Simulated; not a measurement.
# PdLi2O2, r2SCAN with spin-orbit coupling: a self-consistent calculation at fixed positions

Program: an electronic-structure code (development build), plane waves with its own PAW datasets. The cell is strained, with displaced atoms. It was generated, and needn't be a real material.

## Input

Lengths are in Å, energies in eV and positions fractional. Keys for the starting density, mixing and convergence are left out.

```yaml
crystal:
  lattice:
    - [-0.066377, 3.058564, -0.067053]
    - [3.820529, -0.083446, 0.039398]
    - [1.827807, 1.592973, -4.756864]
  atoms:
    - { symbol: Pd, position: [0.997524, 0.996035, 0.006578], spin: 1, spin_axis: [0.34234, 0.29836, -0.89095] }
    - { symbol: Li, position: [0.294122, 0.252321, 0.46282] }
    - { symbol: Li, position: [0.754938, 0.720505, 0.539263] }
    - { symbol: O, position: [0.649305, 0.134452, 0.713413] }
    - { symbol: O, position: [0.337248, 0.861744, 0.294213] }
kpoints:
  mp_grid: { grid: [6, 5, 4], shift: [0.0, 0.5, 0.5] }
magnetization:
  noncollinear: true
  spin_orbit: true
scf:
  occupations: { method: fermi_dirac }
hamiltonian:
  pseudopotentials: { kind: paw_fr }
  xc: r2scan
basis:
  ecutwfc: 500
```

## Result

- Free energy: -8527.7610 eV per cell, -1705.5522 eV per atom (its zero depends on the PAW datasets)
- Energy extrapolated to zero smearing: -8527.7610 eV per cell
- Valence electrons: 36
- k-points at the start of the run: 120
- Spin: spinor wavefunctions, with every site's spin moment under 0.01 μB

Electrons near each atom are the smooth valence density's integral over a sphere (radii in Å: Pd 1.40, Li 1.40, O 0.95). The spheres may overlap, only waves up to 11 Å⁻¹ are summed, and the values aren't ionic charges.

| Atom | Electrons |
|---|---|
| Pd 1 | 17.48 |
| Li 2 | 3.64 |
| Li 3 | 3.78 |
| O 4 | 5.70 |
| O 5 | 5.72 |

Long-wave Fourier components of the smooth valence density, as the integral over the cell of the density times exp(-iG·r), in electrons:

| h k l | d, Å | Re | Im |
|---|---|---|---|
| 0 0 1 | 4.739 | 7.59 | -0.52 |
| 0 1 0 | 3.565 | 19.0 | 0.37 |
| 0 1 1 | 3.518 | 17.8 | -0.33 |
| 1 0 1 | 2.945 | 5.11 | -0.34 |
| 1 0 0 | 2.871 | 5.99 | 0.03 |
| 0 1 -1 | 2.457 | 3.72 | 0.50 |
| 1 -1 0 | 2.436 | 5.25 | -1.13 |
| 0 1 2 | 2.411 | 3.48 | -0.20 |
| 0 0 2 | 2.369 | 5.87 | -0.51 |
| 1 1 1 | 2.337 | 5.10 | -0.48 |
| 1 0 2 | 2.245 | 16.3 | -0.81 |
| 1 -1 1 | 2.209 | 6.47 | 0.35 |
| 1 0 -1 | 2.150 | 15.8 | 0.75 |
| 1 -1 -1 | 2.127 | 7.69 | 1.10 |

This state isn't known to be the ground state.
